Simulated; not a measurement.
# N2Sm4S3, PBE: a self-consistent calculation at fixed positions

Program: an electronic-structure code (development build), plane waves with its own PAW datasets. The cell is strained, with displaced atoms. It was generated, and needn't be a real material.

## Input

Lengths are in Å, energies in eV and positions fractional. Keys for the starting density, mixing and convergence are left out.

```yaml
crystal:
  lattice:
    - [0.071667, 3.851991, -0.04136]
    - [6.839811, -1.805379, 0.055544]
    - [0.162604, 2.011354, -7.649043]
  atoms:
    - { symbol: "N", position: [0.301228, 0.9321, 0.357672] }
    - { symbol: "N", position: [0.695627, 0.070161, 0.640691] }
    - { symbol: Sm, position: [0.291201, 0.734348, 0.143932] }
    - { symbol: Sm, position: [0.695582, 0.268873, 0.860124] }
    - { symbol: S, position: [0.397635, 0.560418, 0.776539] }
    - { symbol: S, position: [0.609249, 0.443812, 0.216497] }
    - { symbol: S, position: [0.978745, 0.996591, 0.000278] }
    - { symbol: Sm, position: [0.110005, 0.864301, 0.645031] }
    - { symbol: Sm, position: [0.897339, 0.141856, 0.348523] }
kpoints:
  mp_grid: { grid: [5, 3, 3], shift: [0.5, 0.5, 0.0] }
magnetization:
  spin_polarized: false
scf:
  occupations: { method: fermi_dirac }
  lower_state_search: "off"
hamiltonian:
  pseudopotentials: { kind: paw }
  xc: pbe
basis:
  ecutwfc: 420
```

## Result

- Free energy: -36450.6820 eV per cell, -4050.0758 eV per atom (its zero depends on the PAW datasets)
- Energy extrapolated to zero smearing: -36449.1950 eV per cell
- Valence electrons: 92
- k-points at the start of the run: 23
- Spin: not polarised

Electrons near each atom are the smooth valence density's integral over a sphere (radii in Å: N 1.02, Sm 1.40, S 1.32). The spheres may overlap, only waves up to 11 Å⁻¹ are summed, and the values aren't ionic charges.

| Atom | Electrons |
|---|---|
| N 1 | 4.86 |
| N 2 | 4.84 |
| Sm 3 | 13.81 |
| Sm 4 | 13.78 |
| S 5 | 5.33 |
| S 6 | 5.35 |
| S 7 | 5.43 |
| Sm 8 | 13.79 |
| Sm 9 | 13.77 |

Long-wave Fourier components of the smooth valence density, as its integral over the cell times exp(-iG·r), in electrons:

| h k l | d, Å | Re | Im |
|---|---|---|---|
| 0 0 1 | 7.628 | 2.20 | -0.56 |
| 0 1 0 | 6.872 | 18.9 | -0.13 |
| 0 1 1 | 5.133 | -9.87 | -0.37 |
| 0 1 -1 | 5.078 | -17.1 | -0.12 |
| 0 0 2 | 3.814 | -15.5 | -0.48 |
| 1 0 1 | 3.655 | -15.9 | -0.15 |
| 1 0 0 | 3.614 | 5.14 | -0.05 |
| 1 -1 1 | 3.585 | 7.61 | 0.34 |
| 1 -1 0 | 3.556 | -16.3 | -0.69 |
| 0 2 0 | 3.436 | -9.03 | 0.46 |
| 0 1 2 | 3.350 | 32.7 | -0.27 |
| 0 1 -2 | 3.319 | -24.2 | 0.45 |
| 0 2 1 | 3.146 | -17.8 | 0.78 |
| 0 2 -1 | 3.120 | 0.58 | -0.48 |

This state isn't known to be the ground state.
